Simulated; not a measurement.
# Ge2K2Zn2, r2SCAN: a self-consistent calculation at fixed positions

Program: an electronic-structure code (development build), plane waves with its own PAW datasets. The cell is a known structure type with other elements put in, then strained and with its atoms displaced. It was generated, and needn't be a real material.

## Input

Lengths are in Å, energies in eV and positions fractional. Keys for the starting density, mixing and convergence are left out.

```yaml
crystal:
  lattice:
    - [4.37496, -0.000533, -0.061177]
    - [-2.187941, 3.755224, 0.067968]
    - [-0.132526, 0.093499, 9.477394]
  atoms:
    - { symbol: Ge, position: [0.315816, 0.673653, 0.24912] }
    - { symbol: Ge, position: [0.667209, 0.327404, 0.744134] }
    - { symbol: K, position: [0.985871, 0.984887, 0.99804] }
    - { symbol: K, position: [0.993153, 0.005216, 0.500931] }
    - { symbol: Zn, position: [0.355439, 0.652364, 0.749783] }
    - { symbol: Zn, position: [0.686239, 0.36181, 0.258459] }
kpoints:
  mp_grid: { grid: [5, 5, 2], shift: [0.0, 0.0, 0.0] }
magnetization:
  spin_polarized: false
scf:
  occupations: { method: fermi_dirac }
  lower_state_search: "off"
hamiltonian:
  pseudopotentials: { kind: paw }
  xc: r2scan
basis:
  ecutwfc: 500
```

## Result

- Free energy: -18342.2820 eV per cell, -3057.0470 eV per atom (its zero depends on the PAW datasets)
- Energy extrapolated to zero smearing: -18342.2060 eV per cell
- Valence electrons: 70
- k-points at the start of the run: 26
- Spin: not polarised

Electrons near each atom are the smooth valence density's integral over a sphere (radii in Å: Ge 1.40, K 1.40, Zn 1.40). The spheres may overlap, only waves up to 11 Å⁻¹ are summed, and the values aren't ionic charges.

| Atom | Electrons |
|---|---|
| Ge 1 | 12.92 |
| Ge 2 | 12.92 |
| K 3 | 7.85 |
| K 4 | 7.85 |
| Zn 5 | 11.29 |
| Zn 6 | 11.28 |

Long-wave Fourier components of the smooth valence density, as its integral over the cell times exp(-iG·r), in electrons:

| h k l | d, Å | Re | Im |
|---|---|---|---|
| 0 0 1 | 9.473 | -1.05 | 0.16 |
| 0 0 2 | 4.737 | -30.5 | 0.14 |
| 1 0 0 | 3.780 | -7.24 | 1.52 |
| 1 -1 0 | 3.779 | -7.62 | 0.30 |
| 0 1 0 | 3.754 | -9.60 | 0.92 |
| 1 -1 -1 | 3.552 | 0.12 | -2.22 |
| 1 0 -1 | 3.528 | 3.60 | 2.40 |
| 0 1 1 | 3.514 | 4.72 | 2.17 |
| 1 0 1 | 3.494 | -2.88 | -3.52 |
| 1 -1 1 | 3.470 | 0.66 | 2.85 |
| 0 1 -1 | 3.467 | -3.78 | 0.80 |
| 0 0 3 | 3.158 | 2.34 | 0.23 |
| 1 -1 -2 | 3.005 | 27.2 | 0.26 |
| 1 0 -2 | 2.975 | 27.4 | -0.06 |

This state isn't known to be the ground state.
